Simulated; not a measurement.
# LaPd, PBE0: a self-consistent calculation at fixed positions

Program: an electronic-structure code (development build), plane waves with its own PAW datasets. The cell is a known structure type with other elements put in, at an estimated volume. It was generated, and needn't be a real material.

## Input

Lengths are in Å, energies in eV and positions fractional. Keys for the starting density, mixing and convergence are left out.

```yaml
crystal:
  lattice:
    - [0.0, 2.82530559, 2.82530559]
    - [2.82530559, 0.0, 2.82530559]
    - [2.82530559, 2.82530559, 0.0]
  atoms:
    - { symbol: La, position: [0.0, 0.0, 0.0] }
    - { symbol: Pd, position: [0.5, 0.5, 0.5] }
kpoints:
  mp_grid: { grid: [3, 3, 3], shift: [0, 0, 0] }
magnetization:
  spin_polarized: false
scf:
  occupations: { method: fermi_dirac, width: 0.0101 }
hamiltonian:
  pseudopotentials: { kind: paw }
  xc: pbe0
basis:
  ecutwfc: 420
```

## Result

The hybrid ran on the mesh above. Its free energy and density were then corrected to a 6×6×6 mesh, by adding the change that a PBE run showed between the two meshes.

- Free energy: -13229.1582 eV per cell, -6614.5791 eV per atom (its zero depends on the PAW datasets)
- Valence electrons: 29
- k-points at the start of the run: 4
- Spin: not polarised

Electrons near each atom are the smooth valence density's integral over a sphere (radii in Å: La 1.40, Pd 1.40). The spheres may overlap, only waves up to 11 Å⁻¹ are summed, and the values aren't ionic charges.

| Atom | Electrons |
|---|---|
| La 1 | 8.37 |
| Pd 2 | 17.63 |

Long-wave Fourier components of the smooth valence density, as the integral over the cell of the density times exp(-iG·r), in electrons:

| h k l | d, Å | Re | Im |
|---|---|---|---|
| 0 0 1 | 3.262 | -7.90 | 0.00 |
| 0 1 0 | 3.262 | -7.90 | 0.00 |
| 1 0 0 | 3.262 | -7.90 | 0.00 |
| 1 1 1 | 3.262 | -7.90 | 0.00 |
| 0 1 1 | 2.825 | 14.7 | 0.00 |
| 1 0 1 | 2.825 | 14.7 | 0.00 |
| 1 1 0 | 2.825 | 14.7 | 0.00 |
| 0 1 -1 | 1.998 | 8.74 | 0.00 |
| 1 0 -1 | 1.998 | 8.74 | 0.00 |
| 1 1 2 | 1.998 | 8.74 | 0.00 |
| 1 2 1 | 1.998 | 8.74 | 0.00 |
| 1 -1 0 | 1.998 | 8.74 | 0.00 |
| 2 1 1 | 1.998 | 8.74 | 0.00 |
| 0 1 2 | 1.704 | -4.98 | 0.00 |

A later search on this cell and these settings reached a state 16 meV per atom lower, so the state above isn't the ground state.
